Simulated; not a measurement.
# PBO4, PBE: a self-consistent calculation at fixed positions

Program: an electronic-structure code (development build), plane waves with its own PAW datasets. The cell matches entry 1010299 of the Crystallography Open Database, at 1.039 times its volume per atom.

## Input

Lengths are in Å, energies in eV and positions fractional. Keys for the starting density, mixing and convergence are left out.

```yaml
crystal:
  lattice:
    - [0.0, 4.387949, 0.0]
    - [4.387949, 0.0, 0.0]
    - [2.193975, 2.193975, -3.362879]
  atoms:
    - { symbol: P, position: [0.0, 0.0, 0.0] }
    - { symbol: B, position: [0.75, 0.25, 0.5] }
    - { symbol: O, position: [0.391, 0.269, 0.738] }
    - { symbol: O, position: [0.731, 0.129, 0.262] }
    - { symbol: O, position: [0.871, 0.993, 0.738] }
    - { symbol: O, position: [0.007, 0.609, 0.262] }
kpoints:
  mp_grid: { grid: [5, 5, 5], shift: [0.0, 0.0, 0.0] }
magnetization:
  spin_polarized: false
scf:
  occupations: { method: fermi_dirac }
  lower_state_search: "off"
hamiltonian:
  pseudopotentials: { kind: paw }
  xc: pbe
basis:
  ecutwfc: 420
```

## Result

- Free energy: -3185.0873 eV per cell, -530.8479 eV per atom (its zero depends on the PAW datasets)
- Energy extrapolated to zero smearing: -3185.0873 eV per cell
- Valence electrons: 32
- k-points at the start of the run: 21
- Spin: not polarised

Electrons near each atom are the smooth valence density's integral over a sphere (radii in Å: P 1.39, B 1.15, O 0.95). The spheres may overlap, only waves up to 11 Å⁻¹ are summed, and the values aren't ionic charges.

| Atom | Electrons |
|---|---|
| P 1 | 9.17 |
| B 2 | 5.16 |
| O 3 | 6.01 |
| O 4 | 6.01 |
| O 5 | 6.01 |
| O 6 | 6.01 |

Long-wave Fourier components of the smooth valence density, as its integral over the cell times exp(-iG·r), in electrons:

| h k l | d, Å | Re | Im |
|---|---|---|---|
| 0 1 0 | 3.675 | 6.05 | -6.61 |
| 0 1 1 | 3.675 | 6.05 | 6.61 |
| 1 0 0 | 3.675 | 6.05 | 6.61 |
| 1 0 1 | 3.675 | 6.05 | -6.61 |
| 0 0 1 | 3.363 | -0.87 | 0.00 |
| 1 -1 0 | 3.103 | -0.31 | 0.00 |
| 1 1 1 | 3.103 | -0.31 | 0.00 |
| 1 1 0 | 2.280 | 1.34 | 11.0 |
| 1 1 2 | 2.280 | 1.34 | -11.0 |
| 1 -1 1 | 2.280 | 1.34 | 11.0 |
| 1 -1 -1 | 2.280 | 1.34 | -11.0 |
| 0 2 1 | 2.194 | -6.72 | 0.00 |
| 2 0 1 | 2.194 | -6.72 | 0.00 |
| 0 1 2 | 1.996 | -2.51 | 2.31 |

This state isn't known to be the ground state.
